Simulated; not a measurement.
# Ca4As4Ag4, a composed functional: a self-consistent calculation at fixed positions

Program: an electronic-structure code (development build), plane waves with its own PAW datasets. The cell is a known structure type with other elements put in, then strained and with its atoms displaced. It was generated, and needn't be a real material.

## Input

Lengths are in Å, energies in eV and positions fractional. Keys for the starting density, mixing and convergence are left out.

```yaml
crystal:
  lattice:
    - [7.51884, -0.037431, 0.149126]
    - [-0.02229, 4.356463, 0.037275]
    - [0.162378, 0.06816, 8.06009]
  atoms:
    - { symbol: Ca, position: [0.03473, 0.300128, 0.718209] }
    - { symbol: Ca, position: [0.491085, 0.691912, 0.167114] }
    - { symbol: Ca, position: [0.525113, 0.244824, 0.824579] }
    - { symbol: Ca, position: [0.962473, 0.749519, 0.336662] }
    - { symbol: As, position: [0.260074, 0.252901, 0.35771] }
    - { symbol: As, position: [0.223184, 0.714405, 0.911118] }
    - { symbol: As, position: [0.753609, 0.238638, 0.121103] }
    - { symbol: As, position: [0.751962, 0.784139, 0.633288] }
    - { symbol: Ag, position: [0.125142, 0.321339, 0.067863] }
    - { symbol: Ag, position: [0.34986, 0.763646, 0.540535] }
    - { symbol: Ag, position: [0.625843, 0.270116, 0.435274] }
    - { symbol: Ag, position: [0.842086, 0.738718, 0.929874] }
kpoints:
  mp_grid: { grid: [3, 4, 3], shift: [0.5, 0.5, 0.5] }
magnetization:
  spin_polarized: false
scf:
  occupations: { method: fermi_dirac }
  lower_state_search: "off"
hamiltonian:
  pseudopotentials: { kind: paw }
  xc: { exchange: b88, correlation: none }
basis:
  ecutwfc: 420
```

## Result

- Free energy: -56656.1914 eV per cell, -4721.3493 eV per atom (its zero depends on the PAW datasets)
- Energy extrapolated to zero smearing: -56656.1897 eV per cell
- Valence electrons: 176
- k-points at the start of the run: 18
- Spin: not polarised

Electrons near each atom are the smooth valence density's integral over a sphere (radii in Å: Ca 1.40, As 1.40, Ag 1.40). The spheres may overlap, only waves up to 11 Å⁻¹ are summed, and the values aren't ionic charges.

| Atom | Electrons |
|---|---|
| Ca 1 | 8.49 |
| Ca 2 | 8.53 |
| Ca 3 | 8.44 |
| Ca 4 | 8.45 |
| As 5 | 14.15 |
| As 6 | 14.39 |
| As 7 | 14.20 |
| As 8 | 14.17 |
| Ag 9 | 18.36 |
| Ag 10 | 18.03 |
| Ag 11 | 18.06 |
| Ag 12 | 18.18 |

Long-wave Fourier components of the smooth valence density, as the integral over the cell of the density times exp(-iG·r), in electrons:

| h k l | d, Å | Re | Im |
|---|---|---|---|
| 0 0 1 | 8.054 | 4.68 | -3.75 |
| 1 0 0 | 7.514 | 0.94 | 1.78 |
| 1 0 1 | 5.608 | 23.5 | 5.58 |
| 1 0 -1 | 5.388 | 33.3 | -2.14 |
| 0 1 0 | 4.356 | -12.5 | 0.96 |
| 0 0 2 | 4.027 | 27.6 | 5.47 |
| 0 1 1 | 3.860 | -39.5 | 2.76 |
| 0 1 -1 | 3.804 | 19.3 | -4.33 |
| 1 -1 0 | 3.786 | -3.59 | 4.48 |
| 2 0 0 | 3.757 | -31.2 | -4.61 |
| 1 1 0 | 3.751 | -5.71 | 11.3 |
| 1 0 2 | 3.610 | 7.74 | -5.60 |
| 1 0 -2 | 3.492 | -14.1 | -4.41 |
| 2 0 1 | 3.458 | -11.0 | -6.74 |

This state isn't known to be the ground state.
